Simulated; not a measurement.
# Pb2Tl4Hf2S7, a composed functional: a self-consistent calculation at fixed positions

Program: an electronic-structure code (development build), plane waves with its own PAW datasets. The cell is a crystal's, with a point defect. It was generated, and needn't be a real material.

## Input

Lengths are in Å, energies in eV and positions fractional. Keys for the starting density, mixing and convergence are left out.

```yaml
crystal:
  lattice:
    - [-0.184055, 8.161818, 0.070445]
    - [8.004064, -4.254145, -0.10466]
    - [2.323823, -0.104409, -6.395079]
  atoms:
    - { symbol: Pb, position: [0.579012, 0.005836, 0.734461] }
    - { symbol: Pb, position: [0.368723, 0.978503, 0.270784] }
    - { symbol: Tl, position: [0.616824, 0.494136, 0.755437] }
    - { symbol: Tl, position: [0.148706, 0.496229, 0.704594] }
    - { symbol: Tl, position: [0.41953, 0.552946, 0.152297] }
    - { symbol: Tl, position: [0.825882, 0.468977, 0.240847] }
    - { symbol: Hf, position: [0.103994, 0.019782, 0.701905] }
    - { symbol: Hf, position: [0.883551, 0.998687, 0.283442] }
    - { symbol: S, position: [0.176082, 0.192053, 0.004281] }
    - { symbol: S, position: [0.786965, 0.788326, 0.961125] }
    - { symbol: S, position: [0.995532, 0.20745, 0.483896] }
    - { symbol: S, position: [0.405146, 0.151909, 0.549997] }
    - { symbol: S, position: [0.263587, 0.769032, 0.927177] }
    - { symbol: S, position: [0.557206, 0.741871, 0.520534] }
    - { symbol: S, position: [0.784604, 0.218776, 0.042703] }
kpoints:
  mp_grid: { grid: [3, 3, 3], shift: [0.5, 0.5, 0.5] }
magnetization:
  spin_polarized: false
scf:
  occupations: { method: fermi_dirac }
  lower_state_search: "off"
hamiltonian:
  pseudopotentials: { kind: paw }
  xc: { exchange: { rpw86: 0.48, b88: 0.52 }, correlation: vwn5 }
basis:
  ecutwfc: 420
```

## Result

- Free energy: -108766.5043 eV per cell, -7251.1003 eV per atom (its zero depends on the PAW datasets)
- Energy extrapolated to zero smearing: -108766.4550 eV per cell
- Valence electrons: 174
- k-points at the start of the run: 14
- Spin: not polarised

Electrons near each atom are the smooth valence density's integral over a sphere (radii in Å: Pb 1.40, Tl 1.40, Hf 1.40, S 1.32). The spheres may overlap, only waves up to 11 Å⁻¹ are summed, and the values aren't ionic charges.

| Atom | Electrons |
|---|---|
| Pb 1 | 12.11 |
| Pb 2 | 11.86 |
| Tl 3 | 11.25 |
| Tl 4 | 11.21 |
| Tl 5 | 11.24 |
| Tl 6 | 11.18 |
| Hf 7 | 24.04 |
| Hf 8 | 23.81 |
| S 9 | 5.36 |
| S 10 | 5.38 |
| S 11 | 5.52 |
| S 12 | 5.69 |
| S 13 | 5.40 |
| S 14 | 5.40 |
| S 15 | 5.31 |

Long-wave Fourier components of the smooth valence density, as its integral over the cell times exp(-iG·r), in electrons:

| h k l | d, Å | Re | Im |
|---|---|---|---|
| 0 1 0 | 7.409 | 36.1 | -4.60 |
| 1 -1 0 | 7.255 | 23.8 | 9.57 |
| 1 0 0 | 7.039 | 11.5 | 0.71 |
| 0 0 1 | 6.374 | -5.63 | 4.81 |
| 0 1 1 | 5.971 | -15.8 | 4.32 |
| 1 -1 -1 | 5.301 | -16.3 | -3.30 |
| 1 0 1 | 5.127 | 16.1 | -0.18 |
| 1 0 -1 | 4.404 | -28.0 | 5.50 |
| 1 -1 1 | 4.400 | 8.49 | 2.92 |
| 1 -2 0 | 4.294 | 22.1 | -0.77 |
| 1 -2 -1 | 4.224 | -25.4 | 1.10 |
| 0 1 -1 | 4.166 | -17.0 | 6.46 |
| 1 1 0 | 4.159 | 21.6 | -17.6 |
| 2 -1 0 | 4.077 | 16.8 | 9.18 |

This state isn't known to be the ground state.
